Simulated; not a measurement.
# Ba2LaNbO6, a composed functional: a self-consistent calculation at fixed positions

Program: an electronic-structure code (development build), plane waves with its own PAW datasets. The cell is a slab in vacuum. It was generated, and needn't be a real material.

## Input

Lengths are in Å, energies in eV and positions fractional. Keys for the starting density, mixing and convergence are left out.

```yaml
crystal:
  lattice:
    - [6.000893, 0.0, 0.0]
    - [-0.043203, -6.067703, 0.0]
    - [0.0, 0.0, 19.59433463]
  atoms:
    - { symbol: Ba, position: [0.365186, 0.129698, 0.43804911] }
    - { symbol: Ba, position: [0.866559, 0.639143, 0.44055528] }
    - { symbol: La, position: [0.361142, 0.637963, 0.55111005] }
    - { symbol: Nb, position: [0.859925, 0.119421, 0.55226869] }
    - { symbol: O, position: [0.676435, 0.87346, 0.56620114] }
    - { symbol: O, position: [0.046494, 0.385459, 0.53351496] }
    - { symbol: O, position: [0.117642, 0.918684, 0.54354757] }
    - { symbol: O, position: [0.867775, 0.126781, 0.4503514] }
    - { symbol: O, position: [0.624656, 0.361364, 0.55519303] }
    - { symbol: O, position: [0.3909, 0.664902, 0.43379886] }
kpoints:
  mp_grid: { grid: [3, 3, 1], shift: [0.0, 0.0, 0.0] }
magnetization:
  spin_polarized: false
scf:
  occupations: { method: fermi_dirac }
  lower_state_search: "off"
hamiltonian:
  pseudopotentials: { kind: paw }
  xc: { exchange: { pbe: 0.88, rpw86: 0.12 }, correlation: lyp }
efield:
  axis: 3
  dipole_correction: true
basis:
  ecutwfc: 420
```

## Result

- Free energy: -26134.4451 eV per cell, -2613.4445 eV per atom (its zero depends on the PAW datasets)
- Energy extrapolated to zero smearing: -26134.4439 eV per cell
- Valence electrons: 80
- k-points at the start of the run: 5
- Spin: not polarised

Electrons near each atom are the smooth valence density's integral over a sphere (radii in Å: Ba 1.40, La 1.40, Nb 1.40, O 0.95). The spheres may overlap, only waves up to 11 Å⁻¹ are summed, and the values aren't ionic charges.

| Atom | Electrons |
|---|---|
| Ba 1 | 7.30 |
| Ba 2 | 7.32 |
| La 3 | 8.37 |
| Nb 4 | 11.91 |
| O 5 | 5.72 |
| O 6 | 5.69 |
| O 7 | 5.72 |
| O 8 | 5.61 |
| O 9 | 5.65 |
| O 10 | 5.56 |

Long-wave Fourier components of the smooth valence density, as its integral over the cell times exp(-iG·r), in electrons:

| h k l | d, Å | Re | Im |
|---|---|---|---|
| 0 0 1 | 19.594 | -74.1 | 3.43 |
| 0 0 2 | 9.797 | 58.1 | -6.87 |
| 0 0 3 | 6.531 | -36.1 | 10.1 |
| 0 1 0 | 6.068 | 4.71 | -0.97 |
| 1 0 0 | 6.001 | 3.92 | 6.09 |
| 0 1 1 | 5.796 | -3.27 | 2.71 |
| 0 1 -1 | 5.796 | -5.45 | -0.10 |
| 1 0 1 | 5.738 | -7.29 | -4.52 |
| 1 0 -1 | 5.738 | -1.24 | -6.66 |
| 0 1 2 | 5.159 | 1.36 | -4.60 |
| 0 1 -2 | 5.159 | 5.36 | 0.29 |
| 1 0 2 | 5.117 | 10.4 | 2.14 |
| 1 0 -2 | 5.117 | -0.08 | 6.21 |
| 0 0 4 | 4.899 | 13.0 | -12.7 |

This state isn't known to be the ground state.
